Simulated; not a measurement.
# Cu2P2Na4, r2SCAN +U: a self-consistent calculation at fixed positions

Program: an electronic-structure code (development build), plane waves with its own PAW datasets. The cell is strained, with displaced atoms. It was generated, and needn't be a real material.

## Input

Lengths are in Å, energies in eV and positions fractional. Keys for the starting density, mixing and convergence are left out.

```yaml
crystal:
  lattice:
    - [4.322219, 3.530144, 0.005504]
    - [4.233597, -3.420064, 0.113188]
    - [-0.072556, 0.081766, -5.127141]
  atoms:
    - { symbol: Cu, position: [0.49898, 0.499493, 0.001213] }
    - { symbol: Cu, position: [0.505381, 0.499874, 0.504027] }
    - { symbol: P, position: [0.232165, 0.755644, 0.742145] }
    - { symbol: P, position: [0.759815, 0.234046, 0.260755] }
    - { symbol: Na, position: [0.683326, 0.976533, 0.746552] }
    - { symbol: Na, position: [0.319013, 0.026441, 0.253975] }
    - { symbol: Na, position: [0.970471, 0.677904, 0.249453] }
    - { symbol: Na, position: [0.026452, 0.305627, 0.744479] }
kpoints:
  mp_grid: { grid: [4, 4, 4], shift: [0.0, 0.0, 0.5] }
magnetization:
  spin_polarized: false
scf:
  occupations: { method: fermi_dirac, width: 0.0326 }
  lower_state_search: "off"
hamiltonian:
  pseudopotentials: { kind: paw }
  xc: r2scan
  hubbard: { projectors: atomic, sites: [{ species: Cu, l: d, u_eff: 1.93 }] }
basis:
  ecutwfc: 500
```

## Result

- Free energy: -20738.7000 eV per cell, -2592.3375 eV per atom (its zero depends on the PAW datasets)
- Energy extrapolated to zero smearing: -20738.7000 eV per cell
- Valence electrons: 84
- k-points at the start of the run: 32
- Spin: not polarised

Electrons near each atom are the smooth valence density's integral over a sphere (radii in Å: Cu 1.40, P 1.39, Na 1.40). The spheres may overlap, only waves up to 11 Å⁻¹ are summed, and the values aren't ionic charges.

| Atom | Electrons |
|---|---|
| Cu 1 | 18.69 |
| Cu 2 | 18.91 |
| P 3 | 4.65 |
| P 4 | 4.67 |
| Na 5 | 8.32 |
| Na 6 | 8.33 |
| Na 7 | 8.33 |
| Na 8 | 8.33 |

Eigenvalues of the Hubbard occupation matrices (for one spin):

- Cu 1 3d: 0.97 0.99 0.99 1.00 1.00
- Cu 2 3d: 0.97 0.99 0.99 1.00 1.00

Long-wave Fourier components of the smooth valence density, as the integral over the cell of the density times exp(-iG·r), in electrons:

| h k l | d, Å | Re | Im |
|---|---|---|---|
| 1 0 0 | 5.462 | -25.0 | 0.69 |
| 0 1 0 | 5.323 | -24.7 | -0.52 |
| 0 0 1 | 5.124 | -1.04 | 0.30 |
| 1 1 0 | 4.276 | 23.0 | -0.39 |
| 0 1 -1 | 3.772 | -5.79 | 0.03 |
| 1 0 1 | 3.750 | -5.29 | -0.66 |
| 1 0 -1 | 3.724 | 5.06 | -0.60 |
| 0 1 1 | 3.616 | 5.45 | 0.52 |
| 1 -1 0 | 3.473 | 19.1 | -0.33 |
| 1 1 -1 | 3.330 | 0.09 | -0.29 |
| 1 1 1 | 3.237 | 0.02 | 2.03 |
| 1 -1 1 | 2.918 | -24.6 | 1.08 |
| 1 -1 -1 | 2.833 | 25.0 | -0.45 |
| 2 0 0 | 2.731 | 28.7 | -0.55 |

This state isn't known to be the ground state.
